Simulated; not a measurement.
# I6AgGe, r2SCAN: a self-consistent calculation at fixed positions

Program: an electronic-structure code (development build), plane waves with its own PAW datasets. The cell is a known structure type with other elements put in, at an estimated volume. It was generated, and needn't be a real material.

## Input

Lengths are in Å, energies in eV and positions fractional. Keys for the starting density, mixing and convergence are left out.

```yaml
crystal:
  lattice:
    - [7.238824, 0.0, 0.0]
    - [-3.517938, 6.404384, 0.0]
    - [0.095716, -3.81937, 6.839409]
  atoms:
    - { symbol: I, position: [0.2508, 0.8537, 0.7367] }
    - { symbol: I, position: [0.7492, 0.1463, 0.2633] }
    - { symbol: I, position: [0.5758, 0.4399, 0.7232] }
    - { symbol: I, position: [0.4242, 0.5601, 0.2768] }
    - { symbol: I, position: [0.8644, 0.1243, 0.7376] }
    - { symbol: I, position: [0.1356, 0.8757, 0.2624] }
    - { symbol: Ag, position: [0.0, 0.0, 0.0] }
    - { symbol: Ge, position: [0.5, 0.0, 0.5] }
kpoints:
  mp_grid: { grid: [3, 3, 3], shift: [0.0, 0.0, 0.5] }
magnetization:
  spin_polarized: false
scf:
  occupations: { method: fermi_dirac, width: 0.1007 }
  lower_state_search: "off"
hamiltonian:
  pseudopotentials: { kind: paw }
  xc: r2scan
basis:
  ecutwfc: 500
```

## Result

- Free energy: -57075.3626 eV per cell, -7134.4203 eV per atom (its zero depends on the PAW datasets)
- Energy extrapolated to zero smearing: -57075.2466 eV per cell
- Valence electrons: 135
- k-points at the start of the run: 14
- Spin: not polarised

Electrons near each atom are the smooth valence density's integral over a sphere (radii in Å: I 1.40, Ag 1.40, Ge 1.40). The spheres may overlap, only waves up to 11 Å⁻¹ are summed, and the values aren't ionic charges.

| Atom | Electrons |
|---|---|
| I 1 | 15.04 |
| I 2 | 15.04 |
| I 3 | 15.05 |
| I 4 | 15.05 |
| I 5 | 15.05 |
| I 6 | 15.05 |
| Ag 7 | 17.86 |
| Ge 8 | 12.76 |

Long-wave Fourier components of the smooth valence density, as its integral over the cell times exp(-iG·r), in electrons:

| h k l | d, Å | Re | Im |
|---|---|---|---|
| 0 0 1 | 6.839 | -5.33 | 0.00 |
| 1 0 0 | 6.146 | -2.34 | 0.00 |
| 1 -1 0 | 6.007 | -1.42 | 0.00 |
| 0 1 -1 | 5.991 | -1.99 | 0.00 |
| 0 1 0 | 5.592 | 39.7 | 0.00 |
| 1 -1 1 | 5.314 | 36.9 | 0.00 |
| 1 0 -1 | 5.268 | 36.7 | 0.00 |
| 1 0 1 | 4.093 | 23.1 | 0.00 |
| 1 -1 -1 | 3.992 | 15.9 | 0.00 |
| 0 1 -2 | 3.878 | 17.4 | 0.00 |
| 1 1 -1 | 3.695 | 2.65 | 0.00 |
| 1 -2 1 | 3.648 | -14.3 | 0.00 |
| 2 -1 0 | 3.618 | -13.2 | 0.00 |
| 0 1 1 | 3.561 | 11.2 | 0.00 |

This state isn't known to be the ground state.
